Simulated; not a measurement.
# Sb4Cu2Pr2, PBE +U: a self-consistent calculation at fixed positions

Program: an electronic-structure code (development build), plane waves with its own PAW datasets. The cell matches entry 1526710 of the Crystallography Open Database, at 0.962 times its volume per atom.

## Input

Lengths are in Å, energies in eV and positions fractional. Keys for the starting density, mixing and convergence are left out.

```yaml
crystal:
  lattice:
    - [4.25077897, 0.0, 0.0]
    - [0.0, 4.25077897, 0.0]
    - [0.0, 0.0, 10.03458693]
  atoms:
    - { symbol: Sb, position: [0.25, 0.25, 0.6565] }
    - { symbol: Sb, position: [0.75, 0.75, 0.3435] }
    - { symbol: Cu, position: [0.75, 0.25, 0.0], spin: 1.0 }
    - { symbol: Cu, position: [0.25, 0.75, 0.0], spin: 1.0 }
    - { symbol: Pr, position: [0.25, 0.25, 0.2503], spin: 2.0 }
    - { symbol: Pr, position: [0.75, 0.75, 0.7497], spin: 2.0 }
    - { symbol: Sb, position: [0.75, 0.25, 0.5] }
    - { symbol: Sb, position: [0.25, 0.75, 0.5] }
kpoints:
  mp_grid: { grid: [4, 4, 2], shift: [0.0, 0.0, 0.0] }
magnetization:
  spin_polarized: true
scf:
  occupations: { method: fermi_dirac }
hamiltonian:
  pseudopotentials: { kind: paw }
  xc: pbe
  hubbard:
    projectors: all-electron-ortho-atomic
    sites:
      - { species: Cu, l: d, u_eff: 4.0 }
      - { species: Pr, l: f, u_eff: 2.67 }
basis:
  ecutwfc: 420
```

## Result

- Free energy: -53048.2957 eV per cell, -6631.0370 eV per atom (its zero depends on the PAW datasets)
- Energy extrapolated to zero smearing: -53048.1891 eV per cell
- Valence electrons: 124
- k-points at the start of the run: 20 (the crystal's symmetry wasn't imposed)
- Spin: collinear
- Total spin moment of the cell: about 4.6 μB

Electrons near each atom are the smooth valence density's integral over a sphere (radii in Å: Sb 1.40, Cu 1.40, Pr 1.40). The spheres may overlap, only waves up to 11 Å⁻¹ are summed, and the values aren't ionic charges. The spin moments are the program's own, from other spheres that don't overlap.

| Atom | Electrons | Spin moment, μB |
|---|---|---|
| Sb 1 | 13.58 | 0.01 |
| Sb 2 | 13.58 | 0.01 |
| Cu 3 | 18.16 | 0.00 |
| Cu 4 | 18.16 | 0.00 |
| Pr 5 | 10.53 | 2.09 |
| Pr 6 | 10.53 | 2.09 |
| Sb 7 | 13.70 | 0.01 |
| Sb 8 | 13.70 | 0.01 |

Long-wave Fourier components of the smooth valence density, as its integral over the cell times exp(-iG·r), in electrons:

| h k l | d, Å | Re | Im |
|---|---|---|---|
| 0 0 1 | 10.035 | -6.99 | 0.00 |
| 0 0 2 | 5.017 | 30.6 | 0.00 |
| 0 1 1 | 3.914 | 2.63 | 0.00 |
| 0 1 -1 | 3.914 | -2.63 | 0.00 |
| 1 0 1 | 3.914 | 2.63 | 0.00 |
| 1 0 -1 | 3.914 | -2.62 | 0.00 |
| 0 0 3 | 3.345 | 30.5 | 0.00 |
| 0 1 2 | 3.243 | -17.1 | 0.00 |
| 0 1 -2 | 3.243 | 17.1 | 0.00 |
| 1 0 2 | 3.243 | -17.1 | 0.00 |
| 1 0 -2 | 3.243 | 17.1 | 0.00 |
| 1 1 0 | 3.006 | 18.0 | 0.00 |
| 1 -1 0 | 3.006 | -18.0 | 0.00 |
| 1 1 1 | 2.879 | 21.0 | 0.00 |

This state isn't known to be the ground state. An open f shell has many self-consistent states, and a run often ends in a higher one.
